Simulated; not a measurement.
# Nb2S2C, r2SCAN: a self-consistent calculation at fixed positions

Program: an electronic-structure code (development build), plane waves with its own PAW datasets. The cell is strained, with displaced atoms. It was generated, and needn't be a real material.

## Input

Lengths are in Å, energies in eV and positions fractional. Keys for the starting density, mixing and convergence are left out.

```yaml
crystal:
  lattice:
    - [1.628102, 2.86091, 0.00623]
    - [-1.602402, 2.846071, -0.017727]
    - [0.053546, -1.919537, 8.600447]
  atoms:
    - { symbol: Nb, position: [0.382494, 0.341677, 0.134797] }
    - { symbol: Nb, position: [0.622523, 0.641387, 0.877208] }
    - { symbol: S, position: [0.232519, 0.24384, 0.688401] }
    - { symbol: S, position: [0.764555, 0.759899, 0.318448] }
    - { symbol: C, position: [0.981639, 0.987726, 0.000516] }
kpoints:
  mp_grid: { grid: [6, 6, 2], shift: [0.0, 0.5, 0.5] }
magnetization:
  spin_polarized: false
scf:
  occupations: { method: fermi_dirac }
  lower_state_search: "off"
hamiltonian:
  pseudopotentials: { kind: paw }
  xc: r2scan
basis:
  ecutwfc: 500
```

## Result

- Free energy: -11195.2810 eV per cell, -2239.0562 eV per atom (its zero depends on the PAW datasets)
- Energy extrapolated to zero smearing: -11195.2545 eV per cell
- Valence electrons: 42
- k-points at the start of the run: 36
- Spin: not polarised

Electrons near each atom are the smooth valence density's integral over a sphere (radii in Å: Nb 1.40, S 1.32, C 1.06). The spheres may overlap, only waves up to 11 Å⁻¹ are summed, and the values aren't ionic charges.

| Atom | Electrons |
|---|---|
| Nb 1 | 11.74 |
| Nb 2 | 11.78 |
| S 3 | 5.44 |
| S 4 | 5.48 |
| C 5 | 4.16 |

Long-wave Fourier components of the smooth valence density, as the integral over the cell of the density times exp(-iG·r), in electrons:

| h k l | d, Å | Re | Im |
|---|---|---|---|
| 0 0 1 | 8.596 | 15.7 | -0.53 |
| 0 0 2 | 4.298 | -3.18 | 0.28 |
| 0 0 3 | 2.865 | -2.79 | 0.78 |
| 1 1 -1 | 2.837 | -6.76 | -0.30 |
| 1 0 0 | 2.809 | -6.45 | 0.42 |
| 1 1 0 | 2.784 | -3.93 | 0.39 |
| 0 1 0 | 2.779 | -4.81 | -0.21 |
| 1 0 -1 | 2.751 | -2.21 | 0.13 |
| 0 1 -1 | 2.745 | 0.19 | 0.34 |
| 1 1 -2 | 2.613 | -5.97 | -0.72 |
| 1 0 1 | 2.596 | -5.78 | 0.81 |
| 0 1 1 | 2.555 | -5.54 | -0.14 |
| 1 1 1 | 2.492 | 10.4 | 0.33 |
| 0 1 -2 | 2.476 | 13.1 | 1.38 |

This state isn't known to be the ground state.
